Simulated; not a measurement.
# Pb2Sb2O4Cl, PBE: a self-consistent calculation at fixed positions

Program: an electronic-structure code (development build), plane waves with its own PAW datasets. The cell is a crystal's, with a point defect. It was generated, and needn't be a real material.

## Input

Lengths are in Å, energies in eV and positions fractional. Keys for the starting density, mixing and convergence are left out.

```yaml
crystal:
  lattice:
    - [5.553069, -0.046932, 0.028765]
    - [2.827818, -6.084828, 0.135107]
    - [-0.027969, 0.107425, -5.542013]
  atoms:
    - { symbol: Pb, position: [0.438528, 0.233222, 0.780986] }
    - { symbol: Pb, position: [0.638048, 0.759697, 0.279379] }
    - { symbol: Sb, position: [0.085192, 0.812329, 0.736286] }
    - { symbol: Sb, position: [0.966055, 0.136792, 0.212127] }
    - { symbol: O, position: [0.205039, 0.028557, 0.999978] }
    - { symbol: O, position: [0.797831, 0.988115, 0.511222] }
    - { symbol: O, position: [0.820568, 0.987182, 0.994989] }
    - { symbol: O, position: [0.232581, 0.025756, 0.489794] }
    - { symbol: Cl, position: [0.263027, 0.487173, 0.241808] }
kpoints:
  mp_grid: { grid: [4, 3, 3], shift: [0.0, 0.0, 0.0] }
magnetization:
  spin_polarized: false
scf:
  occupations: { method: fermi_dirac, width: 0.129 }
hamiltonian:
  pseudopotentials: { kind: paw }
  xc: pbe
total_charge: -2
basis:
  ecutwfc: 420
```

## Result

- Free energy: -40109.3196 eV per cell, -4456.5911 eV per atom (its zero depends on the PAW datasets)
- Energy extrapolated to zero smearing: -40109.2359 eV per cell
- Valence electrons: 91
- k-points at the start of the run: 19
- Spin: not polarised

Electrons near each atom are the smooth valence density's integral over a sphere (radii in Å: Pb 1.40, Sb 1.40, O 0.95, Cl 1.28). The spheres may overlap, only waves up to 11 Å⁻¹ are summed, and the values aren't ionic charges.

| Atom | Electrons |
|---|---|
| Pb 1 | 11.97 |
| Pb 2 | 11.98 |
| Sb 3 | 13.38 |
| Sb 4 | 14.38 |
| O 5 | 5.97 |
| O 6 | 5.73 |
| O 7 | 5.86 |
| O 8 | 5.67 |
| Cl 9 | 6.27 |

Long-wave Fourier components of the smooth valence density, as its integral over the cell times exp(-iG·r), in electrons:

| h k l | d, Å | Re | Im |
|---|---|---|---|
| 0 1 0 | 6.057 | 31.2 | 0.70 |
| 0 0 1 | 5.539 | 2.19 | -5.13 |
| 1 1 0 | 5.080 | 8.75 | 7.90 |
| 1 0 0 | 5.016 | 10.5 | -5.33 |
| 0 1 -1 | 4.170 | 0.93 | -9.21 |
| 0 1 1 | 4.010 | 1.24 | -3.78 |
| 1 1 -1 | 3.792 | 25.0 | -2.63 |
| 1 0 1 | 3.732 | 14.8 | -4.22 |
| 1 0 -1 | 3.704 | -9.74 | 1.65 |
| 1 1 1 | 3.697 | -18.4 | 3.81 |
| 1 2 0 | 3.292 | 10.3 | -6.81 |
| 1 -1 0 | 3.240 | 19.0 | 0.37 |
| 0 2 0 | 3.029 | -1.54 | -4.34 |
| 1 2 -1 | 2.878 | 32.2 | -0.54 |

This state isn't known to be the ground state.
